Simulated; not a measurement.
# BiTl2As2Se6, PBE: a self-consistent calculation at fixed positions

Program: an electronic-structure code (development build), plane waves with its own PAW datasets. The cell is a known structure type with other elements put in, then strained and with its atoms displaced. It was generated, and needn't be a real material.

## Input

Lengths are in Å, energies in eV and positions fractional. Keys for the starting density, mixing and convergence are left out.

```yaml
crystal:
  lattice:
    - [6.906273, 0.056207, -0.000257]
    - [-3.40446, 5.926665, 0.006762]
    - [-0.000276, 0.008215, 7.393739]
  atoms:
    - { symbol: Bi, position: [0.997458, 0.001904, 0.998355] }
    - { symbol: Tl, position: [0.334809, 0.661497, 0.383805] }
    - { symbol: Tl, position: [0.664732, 0.327486, 0.615845] }
    - { symbol: As, position: [0.328273, 0.662012, 0.922296] }
    - { symbol: As, position: [0.666005, 0.324496, 0.07545] }
    - { symbol: Se, position: [0.199091, 0.329464, 0.774507] }
    - { symbol: Se, position: [0.66751, 0.872894, 0.76671] }
    - { symbol: Se, position: [0.126928, 0.792794, 0.767227] }
    - { symbol: Se, position: [0.791457, 0.664278, 0.228373] }
    - { symbol: Se, position: [0.328108, 0.13084, 0.232589] }
    - { symbol: Se, position: [0.872611, 0.210877, 0.239413] }
kpoints:
  mp_grid: { grid: [3, 3, 3], shift: [0.0, 0.0, 0.5] }
magnetization:
  spin_polarized: false
scf:
  occupations: { method: fermi_dirac }
  lower_state_search: "off"
hamiltonian:
  pseudopotentials: { kind: paw }
  xc: pbe
basis:
  ecutwfc: 420
```

## Result

- Free energy: -77812.1808 eV per cell, -7073.8346 eV per atom (its zero depends on the PAW datasets)
- Energy extrapolated to zero smearing: -77812.1200 eV per cell
- Valence electrons: 167
- k-points at the start of the run: 14
- Spin: not polarised

Electrons near each atom are the smooth valence density's integral over a sphere (radii in Å: Bi 1.40, Tl 1.40, As 1.40, Se 1.40). The spheres may overlap, only waves up to 11 Å⁻¹ are summed, and the values aren't ionic charges.

| Atom | Electrons |
|---|---|
| Bi 1 | 13.04 |
| Tl 2 | 11.11 |
| Tl 3 | 11.11 |
| As 4 | 14.23 |
| As 5 | 14.21 |
| Se 6 | 15.16 |
| Se 7 | 15.08 |
| Se 8 | 15.11 |
| Se 9 | 15.08 |
| Se 10 | 15.08 |
| Se 11 | 15.12 |

Long-wave Fourier components of the smooth valence density, as its integral over the cell times exp(-iG·r), in electrons:

| h k l | d, Å | Re | Im |
|---|---|---|---|
| 0 0 1 | 7.394 | 30.6 | 0.19 |
| 1 0 0 | 6.017 | 2.75 | 0.03 |
| 0 1 0 | 5.954 | 1.49 | -1.63 |
| 1 -1 0 | 5.932 | 1.48 | 1.23 |
| 1 0 1 | 4.669 | 29.1 | 0.01 |
| 1 0 -1 | 4.664 | -11.0 | -1.23 |
| 0 1 1 | 4.643 | -12.6 | 0.83 |
| 0 1 -1 | 4.632 | 29.0 | -1.18 |
| 1 -1 -1 | 4.630 | 29.2 | 0.62 |
| 1 -1 1 | 4.624 | -11.2 | -0.67 |
| 0 0 2 | 3.697 | -47.3 | 1.70 |
| 1 1 0 | 3.466 | 20.9 | 0.53 |
| 2 -1 0 | 3.453 | 21.0 | -0.66 |
| 1 -2 0 | 3.417 | 21.5 | -1.69 |

This state isn't known to be the ground state.
